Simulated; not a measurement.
# IGe2Rh2, PBE0: a self-consistent calculation at fixed positions

Program: an electronic-structure code (development build), plane waves with its own PAW datasets. The cell is a known structure type with other elements put in, at an estimated volume. It was generated, and needn't be a real material.

## Input

Lengths are in Å, energies in eV and positions fractional. Keys for the starting density, mixing and convergence are left out.

```yaml
crystal:
  lattice:
    - [0.0, 4.294844, 0.0]
    - [4.294844, 0.0, 0.0]
    - [2.147422, 2.147422, -5.342124]
  atoms:
    - { symbol: I, position: [0.0, 0.0, 0.0] }
    - { symbol: Ge, position: [0.378, 0.378, 0.244] }
    - { symbol: Ge, position: [0.622, 0.622, 0.756] }
    - { symbol: Rh, position: [0.75, 0.25, 0.5], spin: 1.0 }
    - { symbol: Rh, position: [0.25, 0.75, 0.5], spin: 1.0 }
kpoints:
  mp_grid: { grid: [3, 3, 2], shift: [0, 0, 0] }
magnetization:
  spin_polarized: true
scf:
  occupations: { method: fermi_dirac }
hamiltonian:
  pseudopotentials: { kind: paw }
  xc: pbe0
basis:
  ecutwfc: 420
```

## Result

The hybrid ran on the mesh above. Its free energy and density were then corrected to a 5×5×4 mesh, by adding the change that a PBE run showed between the two meshes.

- Free energy: -28917.2203 eV per cell, -5783.4441 eV per atom (its zero depends on the PAW datasets)
- Valence electrons: 79
- k-points at the start of the run: 8
- Spin: collinear
- Total spin moment of the cell: about -0.3 μB

Electrons near each atom are the smooth valence density's integral over a sphere (radii in Å: I 1.40, Ge 1.40, Rh 1.40). The spheres may overlap, only waves up to 11 Å⁻¹ are summed, and the values aren't ionic charges. The spin moments are the program's own, from other spheres that don't overlap.

| Atom | Electrons | Spin moment, μB |
|---|---|---|
| I 1 | 14.97 | -0.11 |
| Ge 2 | 12.96 | -0.01 |
| Ge 3 | 12.96 | -0.01 |
| Rh 4 | 16.27 | -0.08 |
| Rh 5 | 16.27 | -0.08 |

Long-wave Fourier components of the smooth valence density, as its integral over the cell times exp(-iG·r), in electrons:

| h k l | d, Å | Re | Im |
|---|---|---|---|
| 0 0 1 | 5.342 | -14.2 | 0.00 |
| 0 1 0 | 3.985 | -3.56 | 0.00 |
| 0 1 1 | 3.985 | -3.56 | 0.00 |
| 1 0 0 | 3.985 | -3.56 | 0.00 |
| 1 0 1 | 3.985 | -3.56 | 0.00 |
| 1 1 1 | 3.037 | 7.80 | 0.00 |
| 1 -1 0 | 3.037 | 7.80 | 0.00 |
| 0 1 2 | 2.741 | 21.4 | 0.00 |
| 0 1 -1 | 2.741 | 21.4 | 0.00 |
| 1 0 2 | 2.741 | 21.4 | 0.00 |
| 1 0 -1 | 2.741 | 21.4 | 0.00 |
| 0 0 2 | 2.671 | 10.6 | 0.00 |
| 1 1 0 | 2.640 | 28.7 | 0.00 |
| 1 1 2 | 2.640 | 28.7 | 0.00 |

This state isn't known to be the ground state.
